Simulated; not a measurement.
# Br16Au4Rb4, LDA: a self-consistent calculation at fixed positions

Program: an electronic-structure code (development build), plane waves with its own PAW datasets. The cell is a crystal's, with a point defect. It was generated, and needn't be a real material.

## Input

Lengths are in Å, energies in eV and positions fractional. Keys for the starting density, mixing and convergence are left out.

```yaml
crystal:
  lattice:
    - [6.370685, 0.384087, 6.455771]
    - [0.301575, 12.465437, 0.446105]
    - [-3.615149, 0.134174, 6.2389]
  atoms:
    - { symbol: Br, position: [0.136456, 0.509378, 0.25119] }
    - { symbol: Br, position: [0.139454, 0.00355, 0.230438] }
    - { symbol: Br, position: [0.373122, 0.23137, 0.225908] }
    - { symbol: Au, position: [0.405045, 0.739222, 0.248667] }
    - { symbol: Br, position: [0.861563, 0.0092, 0.723901] }
    - { symbol: Br, position: [0.87456, 0.512393, 0.728991] }
    - { symbol: Br, position: [0.611165, 0.248156, 0.758209] }
    - { symbol: Br, position: [0.627968, 0.745637, 0.774587] }
    - { symbol: Br, position: [0.180015, 0.142865, 0.876594] }
    - { symbol: Br, position: [0.193176, 0.641121, 0.858258] }
    - { symbol: Br, position: [0.32997, 0.389905, 0.642141] }
    - { symbol: Br, position: [0.31487, 0.873334, 0.640368] }
    - { symbol: Br, position: [0.823065, 0.362454, 0.121734] }
    - { symbol: Br, position: [0.848092, 0.851262, 0.124127] }
    - { symbol: Br, position: [0.692111, 0.10677, 0.368492] }
    - { symbol: Br, position: [0.68926, 0.612906, 0.341935] }
    - { symbol: Au, position: [0.015997, 0.992155, 0.012959] }
    - { symbol: Au, position: [0.970691, 0.489465, 0.000888] }
    - { symbol: Au, position: [0.510466, 0.260197, 0.488219] }
    - { symbol: Br, position: [0.522348, 0.753944, 0.493702] }
    - { symbol: Rb, position: [0.984346, 0.235036, 0.541662] }
    - { symbol: Rb, position: [0.991021, 0.750229, 0.496905] }
    - { symbol: Rb, position: [0.477287, 0.000917, 0.998122] }
    - { symbol: Rb, position: [0.501509, 0.500051, 0.001612] }
kpoints:
  mp_grid: { grid: [2, 2, 3], shift: [0.5, 0.5, 0.0] }
magnetization:
  spin_polarized: false
scf:
  occupations: { method: fermi_dirac }
  lower_state_search: "off"
hamiltonian:
  pseudopotentials: { kind: paw }
  xc: lda
basis:
  ecutwfc: 420
```

## Result

- Free energy: -107254.0154 eV per cell, -4468.9173 eV per atom (its zero depends on the PAW datasets)
- Energy extrapolated to zero smearing: -107253.9926 eV per cell
- Valence electrons: 224
- k-points at the start of the run: 6
- Spin: not polarised

Electrons near each atom are the smooth valence density's integral over a sphere (radii in Å: Br 1.40, Au 1.40, Rb 1.40). The spheres may overlap, only waves up to 11 Å⁻¹ are summed, and the values aren't ionic charges.

| Atom | Electrons |
|---|---|
| Br 1 | 5.98 |
| Br 2 | 6.39 |
| Br 3 | 6.01 |
| Au 4 | 17.82 |
| Br 5 | 5.97 |
| Br 6 | 6.13 |
| Br 7 | 6.14 |
| Br 8 | 6.07 |
| Br 9 | 6.03 |
| Br 10 | 5.93 |
| Br 11 | 6.16 |
| Br 12 | 6.10 |
| Br 13 | 6.35 |
| Br 14 | 6.08 |
| Br 15 | 6.06 |
| Br 16 | 6.11 |
| Au 17 | 18.04 |
| Au 18 | 18.02 |
| Au 19 | 18.03 |
| Br 20 | 6.46 |
| Rb 21 | 7.44 |
| Rb 22 | 7.43 |
| Rb 23 | 7.45 |
| Rb 24 | 7.44 |

Long-wave Fourier components of the smooth valence density, as its integral over the cell times exp(-iG·r), in electrons:

| h k l | d, Å | Re | Im |
|---|---|---|---|
| 0 1 0 | 12.431 | -1.48 | 1.06 |
| 1 0 0 | 8.729 | 0.83 | -2.99 |
| 1 1 0 | 7.420 | 9.96 | -3.44 |
| 0 0 1 | 6.955 | 14.5 | -12.1 |
| 1 -1 0 | 6.896 | -3.42 | -7.68 |
| 1 0 1 | 6.304 | 29.8 | 5.91 |
| 0 2 0 | 6.215 | -1.60 | -1.66 |
| 0 1 1 | 6.110 | 12.8 | 9.63 |
| 0 1 -1 | 6.029 | -11.9 | 10.6 |
| 1 1 1 | 5.789 | -11.1 | -25.7 |
| 1 -1 1 | 5.470 | 7.03 | 6.58 |
| 1 2 0 | 5.260 | 59.5 | 5.99 |
| 1 -2 0 | 4.887 | 59.5 | 1.96 |
| 1 0 -1 | 4.854 | 41.8 | -13.3 |

This state isn't known to be the ground state.
